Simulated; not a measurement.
# V4Ga10, BLYP: a self-consistent calculation at fixed positions

Program: an electronic-structure code (development build), plane waves with its own PAW datasets. The cell is strained, with displaced atoms. It was generated, and needn't be a real material.

## Input

Lengths are in Å, energies in eV and positions fractional. Keys for the starting density, mixing and convergence are left out.

```yaml
crystal:
  lattice:
    - [8.828256, 0.031788, 0.043109]
    - [0.031788, 8.837121, 0.022597]
    - [0.012945, 0.006786, 2.653692]
  atoms:
    - { symbol: V, position: [0.317046, 0.790833, 0.513683] }
    - { symbol: V, position: [0.184996, 0.335349, 0.470463] }
    - { symbol: V, position: [0.689325, 0.201915, 0.499104] }
    - { symbol: V, position: [0.843611, 0.681622, 0.477782] }
    - { symbol: Ga, position: [0.279097, 0.536205, 0.986188] }
    - { symbol: Ga, position: [0.436794, 0.292459, 0.920308] }
    - { symbol: Ga, position: [0.708099, 0.441796, 0.025085] }
    - { symbol: Ga, position: [0.558443, 0.710707, 0.05099] }
    - { symbol: Ga, position: [0.803601, 0.977796, 0.02152] }
    - { symbol: Ga, position: [0.902067, 0.226987, 0.905916] }
    - { symbol: Ga, position: [0.200365, 0.074053, 0.012417] }
    - { symbol: Ga, position: [0.062485, 0.78699, 0.938298] }
    - { symbol: Ga, position: [0.515846, 0.981813, 0.058434] }
    - { symbol: Ga, position: [0.967336, 0.513112, 0.036045] }
kpoints:
  mp_grid: { grid: [2, 2, 7], shift: [0.5, 0.5, 0.0] }
magnetization:
  spin_polarized: false
scf:
  occupations: { method: fermi_dirac }
  lower_state_search: "off"
hamiltonian:
  pseudopotentials: { kind: paw }
  xc: blyp
basis:
  ecutwfc: 420
```

## Result

- Free energy: -49600.9846 eV per cell, -3542.9275 eV per atom (its zero depends on the PAW datasets)
- Energy extrapolated to zero smearing: -49600.8687 eV per cell
- Valence electrons: 182
- k-points at the start of the run: 14
- Spin: not polarised

Electrons near each atom are the smooth valence density's integral over a sphere (radii in Å: V 1.40, Ga 1.40). The spheres may overlap, only waves up to 11 Å⁻¹ are summed, and the values aren't ionic charges.

| Atom | Electrons |
|---|---|
| V 1 | 12.38 |
| V 2 | 12.54 |
| V 3 | 12.84 |
| V 4 | 12.64 |
| Ga 5 | 12.56 |
| Ga 6 | 12.32 |
| Ga 7 | 12.53 |
| Ga 8 | 12.32 |
| Ga 9 | 12.37 |
| Ga 10 | 12.66 |
| Ga 11 | 12.11 |
| Ga 12 | 12.41 |
| Ga 13 | 12.29 |
| Ga 14 | 12.80 |

Long-wave Fourier components of the smooth valence density, as its integral over the cell times exp(-iG·r), in electrons:

| h k l | d, Å | Re | Im |
|---|---|---|---|
| 0 1 0 | 8.837 | -6.62 | -2.40 |
| 1 0 0 | 8.828 | 2.90 | 4.62 |
| 1 1 0 | 6.268 | -4.20 | 3.97 |
| 1 -1 0 | 6.223 | -14.2 | 1.01 |
| 0 2 0 | 4.418 | -12.7 | -0.01 |
| 2 0 0 | 4.414 | -15.0 | 6.67 |
| 1 2 0 | 3.962 | 12.3 | -3.49 |
| 2 1 0 | 3.960 | -1.52 | 7.99 |
| 1 -2 0 | 3.940 | -6.95 | 7.73 |
| 2 -1 0 | 3.938 | 6.60 | -17.5 |
| 2 2 0 | 3.134 | -9.49 | 1.32 |
| 2 -2 0 | 3.112 | -17.3 | -5.23 |
| 0 3 0 | 2.946 | 5.39 | -4.87 |
| 3 0 0 | 2.943 | -12.0 | 13.4 |

This state isn't known to be the ground state.
